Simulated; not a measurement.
# K4As4Na2In2, PBE: a self-consistent calculation at fixed positions

Program: an electronic-structure code (development build), plane waves with its own PAW datasets. The cell is a known structure type with other elements put in, then strained and with its atoms displaced. It was generated, and needn't be a real material.

## Input

Lengths are in Å, energies in eV and positions fractional. Keys for the starting density, mixing and convergence are left out.

```yaml
crystal:
  lattice:
    - [-0.052298, 0.078806, 6.646621]
    - [6.701745, 0.050265, -0.052468]
    - [3.433328, 7.509494, -3.260979]
  atoms:
    - { symbol: K, position: [0.798018, 0.43797, 0.617852] }
    - { symbol: K, position: [0.196518, 0.617636, 0.366701] }
    - { symbol: K, position: [0.675123, 0.063365, 0.362668] }
    - { symbol: K, position: [0.329565, 0.923552, 0.626412] }
    - { symbol: As, position: [0.57686, 0.617911, 0.19297] }
    - { symbol: As, position: [0.385496, 0.377855, 0.798223] }
    - { symbol: As, position: [0.912183, 0.852753, 0.807647] }
    - { symbol: As, position: [0.100828, 0.17527, 0.192286] }
    - { symbol: Na, position: [0.220436, 0.033781, 0.979545] }
    - { symbol: Na, position: [0.747748, 0.988804, 0.005089] }
    - { symbol: In, position: [0.739027, 0.515044, 0.002337] }
    - { symbol: In, position: [0.245895, 0.518442, 0.981799] }
kpoints:
  mp_grid: { grid: [3, 3, 3], shift: [0.0, 0.5, 0.0] }
magnetization:
  spin_polarized: false
scf:
  occupations: { method: fermi_dirac }
  lower_state_search: "off"
hamiltonian:
  pseudopotentials: { kind: paw }
  xc: pbe
basis:
  ecutwfc: 420
```

## Result

- Free energy: -39749.2908 eV per cell, -3312.4409 eV per atom (its zero depends on the PAW datasets)
- Energy extrapolated to zero smearing: -39749.2902 eV per cell
- Valence electrons: 140
- k-points at the start of the run: 14
- Spin: not polarised

Electrons near each atom are the smooth valence density's integral over a sphere (radii in Å: K 1.40, As 1.40, Na 1.40, In 1.40). The spheres may overlap, only waves up to 11 Å⁻¹ are summed, and the values aren't ionic charges.

| Atom | Electrons |
|---|---|
| K 1 | 7.85 |
| K 2 | 7.85 |
| K 3 | 7.85 |
| K 4 | 7.86 |
| As 5 | 14.14 |
| As 6 | 14.10 |
| As 7 | 14.08 |
| As 8 | 14.04 |
| Na 9 | 8.47 |
| Na 10 | 8.39 |
| In 11 | 11.47 |
| In 12 | 11.56 |

Long-wave Fourier components of the smooth valence density, as the integral over the cell of the density times exp(-iG·r), in electrons:

| h k l | d, Å | Re | Im |
|---|---|---|---|
| 0 0 1 | 7.521 | 37.4 | 1.30 |
| 0 1 1 | 6.156 | -10.6 | -0.13 |
| 1 0 0 | 6.132 | -1.08 | -3.29 |
| 0 1 0 | 6.086 | -10.4 | 2.37 |
| 1 0 -1 | 6.025 | 0.39 | -2.82 |
| 1 -1 -1 | 4.756 | 9.34 | 0.76 |
| 1 1 0 | 4.681 | 6.94 | 0.23 |
| 1 0 1 | 4.049 | 5.01 | 1.10 |
| 0 1 2 | 4.044 | -4.79 | 5.05 |
| 1 -1 0 | 4.031 | 29.5 | 2.84 |
| 1 1 1 | 4.024 | -26.9 | -0.45 |
| 1 -1 -2 | 4.009 | -23.9 | -2.17 |
| 0 1 -1 | 3.986 | -2.53 | -1.18 |
| 1 0 -2 | 3.958 | -2.98 | 0.82 |

This state isn't known to be the ground state.
